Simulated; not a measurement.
# HgSr, r2SCAN: a self-consistent calculation at fixed positions

Program: an electronic-structure code (development build), plane waves with its own PAW datasets. The cell matches entry 1523313 of the Crystallography Open Database, at 1.004 times its volume per atom.

## Input

Lengths are in Å, energies in eV and positions fractional. Keys for the starting density, mixing and convergence are left out.

```yaml
crystal:
  lattice:
    - [3.960821, 0.0, 0.0]
    - [0.0, 3.960821, 0.0]
    - [0.0, 0.0, 3.960821]
  atoms:
    - { symbol: Hg, position: [0.0, 0.0, 0.0] }
    - { symbol: Sr, position: [0.5, 0.5, 0.5] }
kpoints:
  mp_grid: { grid: [5, 5, 5], shift: [0.0, 0.0, 0.0] }
magnetization:
  spin_polarized: false
scf:
  occupations: { method: fermi_dirac }
  lower_state_search: "off"
hamiltonian:
  pseudopotentials: { kind: paw }
  xc: r2scan
basis:
  ecutwfc: 500
```

## Result

- Free energy: -17384.1599 eV per cell, -8692.0800 eV per atom (its zero depends on the PAW datasets)
- Energy extrapolated to zero smearing: -17384.1389 eV per cell
- Valence electrons: 30
- k-points at the start of the run: 10
- Spin: not polarised

Electrons near each atom are the smooth valence density's integral over a sphere (radii in Å: Hg 1.40, Sr 1.40). The spheres may overlap, only waves up to 11 Å⁻¹ are summed, and the values aren't ionic charges.

| Atom | Electrons |
|---|---|
| Hg 1 | 18.61 |
| Sr 2 | 8.01 |

Long-wave Fourier components of the smooth valence density, as its integral over the cell times exp(-iG·r), in electrons:

| h k l | d, Å | Re | Im |
|---|---|---|---|
| 0 0 1 | 3.961 | 9.12 | 0.00 |
| 0 1 0 | 3.961 | 9.12 | 0.00 |
| 1 0 0 | 3.961 | 9.12 | 0.00 |
| 0 1 1 | 2.801 | 16.0 | 0.00 |
| 0 1 -1 | 2.801 | 16.0 | 0.00 |
| 1 0 1 | 2.801 | 16.0 | 0.00 |
| 1 0 -1 | 2.801 | 16.0 | 0.00 |
| 1 1 0 | 2.801 | 16.0 | 0.00 |
| 1 -1 0 | 2.801 | 16.0 | 0.00 |
| 1 1 1 | 2.287 | 6.15 | 0.00 |
| 1 1 -1 | 2.287 | 6.15 | 0.00 |
| 1 -1 1 | 2.287 | 6.15 | 0.00 |
| 1 -1 -1 | 2.287 | 6.15 | 0.00 |
| 0 0 2 | 1.980 | 9.88 | 0.00 |

This state isn't known to be the ground state.
